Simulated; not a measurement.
# Ag6Te4Cs2, PBE: a self-consistent calculation at fixed positions

Program: an electronic-structure code (development build), plane waves with its own PAW datasets. The cell is a slab in vacuum. It was generated, and needn't be a real material.

## Input

Lengths are in Å, energies in eV and positions fractional. Keys for the starting density, mixing and convergence are left out.

```yaml
crystal:
  lattice:
    - [9.303341, 0.0, 0.0]
    - [3.672008, 8.667098, 0.0]
    - [0.0, 0.0, 13.754339]
  atoms:
    - { symbol: Ag, position: [0.278769, 0.573107, 0.270208] }
    - { symbol: Ag, position: [0.561088, 0.453388, 0.143289] }
    - { symbol: Te, position: [0.948768, 0.813305, 0.201942] }
    - { symbol: Te, position: [0.867324, 0.261106, 0.189794] }
    - { symbol: Te, position: [0.349701, 0.32137, 0.085392] }
    - { symbol: Te, position: [0.464152, 0.706707, 0.309188] }
    - { symbol: Ag, position: [0.125176, 0.579255, 0.085395] }
    - { symbol: Ag, position: [0.875398, 0.41166, 0.011987] }
    - { symbol: Cs, position: [0.260714, 0.969189, 0.083426] }
    - { symbol: Cs, position: [0.571391, 0.065277, 0.300005] }
    - { symbol: Ag, position: [0.064086, 0.388447, 0.226765] }
    - { symbol: Ag, position: [0.78323, 0.623731, 0.170365] }
kpoints:
  mp_grid: { grid: [2, 2, 1], shift: [0.5, 0.5, 0.0] }
magnetization:
  spin_polarized: false
scf:
  occupations: { method: fermi_dirac }
  lower_state_search: "off"
hamiltonian:
  pseudopotentials: { kind: paw }
  xc: pbe
basis:
  ecutwfc: 420
```

## Result

- Free energy: -84805.1128 eV per cell, -7067.0927 eV per atom (its zero depends on the PAW datasets)
- Energy extrapolated to zero smearing: -84805.0657 eV per cell
- Valence electrons: 196
- k-points at the start of the run: 2
- Spin: not polarised

Electrons near each atom are the smooth valence density's integral over a sphere (radii in Å: Ag 1.40, Te 1.40, Cs 1.40). The spheres may overlap, only waves up to 11 Å⁻¹ are summed, and the values aren't ionic charges.

| Atom | Electrons |
|---|---|
| Ag 1 | 18.00 |
| Ag 2 | 17.95 |
| Te 3 | 14.06 |
| Te 4 | 14.09 |
| Te 5 | 14.14 |
| Te 6 | 14.08 |
| Ag 7 | 18.12 |
| Ag 8 | 17.85 |
| Cs 9 | 6.68 |
| Cs 10 | 6.68 |
| Ag 11 | 18.00 |
| Ag 12 | 17.93 |

Long-wave Fourier components of the smooth valence density, as its integral over the cell times exp(-iG·r), in electrons:

| h k l | d, Å | Re | Im |
|---|---|---|---|
| 0 0 1 | 13.754 | 78.0 | -143 |
| 0 1 0 | 8.667 | -82.4 | 1.37 |
| 1 0 0 | 8.566 | 19.2 | -4.41 |
| 1 1 0 | 7.801 | -5.05 | -0.28 |
| 0 1 1 | 7.333 | -32.3 | 37.1 |
| 0 1 -1 | 7.333 | -53.9 | -72.5 |
| 1 0 1 | 7.271 | 20.1 | -4.36 |
| 1 0 -1 | 7.271 | 29.0 | 13.3 |
| 0 0 2 | 6.877 | -49.5 | -73.1 |
| 1 1 1 | 6.786 | -3.99 | -3.24 |
| 1 1 -1 | 6.786 | -16.9 | -0.91 |
| 0 1 2 | 5.387 | -2.96 | 18.4 |
| 0 1 -2 | 5.387 | 23.5 | -58.6 |
| 1 0 2 | 5.363 | 8.57 | -24.3 |

This state isn't known to be the ground state.
